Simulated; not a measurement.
# Ga5ErCo, PBE: a self-consistent calculation at fixed positions

Program: an electronic-structure code (development build), plane waves with its own PAW datasets. The cell is a known structure type with other elements put in, then strained and with its atoms displaced. It was generated, and needn't be a real material.

## Input

Lengths are in Å, energies in eV and positions fractional. Keys for the starting density, mixing and convergence are left out.

```yaml
crystal:
  lattice:
    - [4.334713, 0.022219, 0.025485]
    - [0.022219, 4.16289, -0.083713]
    - [0.040476, -0.132955, 6.60765]
  atoms:
    - { symbol: Ga, position: [0.95055, 0.499768, 0.306015] }
    - { symbol: Ga, position: [0.534643, 0.001684, 0.293821] }
    - { symbol: Ga, position: [0.018003, 0.517071, 0.706809] }
    - { symbol: Ga, position: [0.462439, 0.989518, 0.698627] }
    - { symbol: Er, position: [0.992875, 0.045917, 0.989299] }
    - { symbol: Co, position: [0.967163, 0.976956, 0.482585] }
    - { symbol: Ga, position: [0.464914, 0.520284, 0.009941] }
kpoints:
  mp_grid: { grid: [4, 4, 3], shift: [0.0, 0.0, 0.0] }
magnetization:
  spin_polarized: false
scf:
  occupations: { method: fermi_dirac }
  lower_state_search: "off"
hamiltonian:
  pseudopotentials: { kind: paw }
  xc: pbe
basis:
  ecutwfc: 420
```

## Result

- Free energy: -36129.6254 eV per cell, -5161.3751 eV per atom (its zero depends on the PAW datasets)
- Energy extrapolated to zero smearing: -36129.3710 eV per cell
- Valence electrons: 104
- k-points at the start of the run: 26
- Spin: not polarised

Electrons near each atom are the smooth valence density's integral over a sphere (radii in Å: Ga 1.40, Er 1.40, Co 1.39). The spheres may overlap, only waves up to 11 Å⁻¹ are summed, and the values aren't ionic charges.

| Atom | Electrons |
|---|---|
| Ga 1 | 12.24 |
| Ga 2 | 12.18 |
| Ga 3 | 12.16 |
| Ga 4 | 12.07 |
| Er 5 | 20.24 |
| Co 6 | 16.99 |
| Ga 7 | 12.04 |

Long-wave Fourier components of the smooth valence density, as its integral over the cell times exp(-iG·r), in electrons:

| h k l | d, Å | Re | Im |
|---|---|---|---|
| 0 0 1 | 6.603 | 1.61 | -1.02 |
| 1 0 0 | 4.334 | 21.5 | 3.33 |
| 0 1 0 | 4.160 | 20.5 | 0.18 |
| 1 0 1 | 3.644 | 1.21 | -3.87 |
| 1 0 -1 | 3.603 | -15.5 | -5.91 |
| 0 1 -1 | 3.586 | -6.54 | -5.62 |
| 0 1 1 | 3.458 | -8.75 | -5.88 |
| 0 0 2 | 3.302 | 6.55 | 4.30 |
| 1 1 0 | 3.018 | -0.04 | 0.25 |
| 1 -1 0 | 2.985 | -0.72 | 6.23 |
| 1 1 -1 | 2.766 | 19.9 | -4.99 |
| 1 -1 1 | 2.759 | 19.8 | 6.07 |
| 1 1 1 | 2.724 | 21.2 | -6.96 |
| 1 -1 -1 | 2.683 | 18.2 | 8.89 |

This state isn't known to be the ground state.
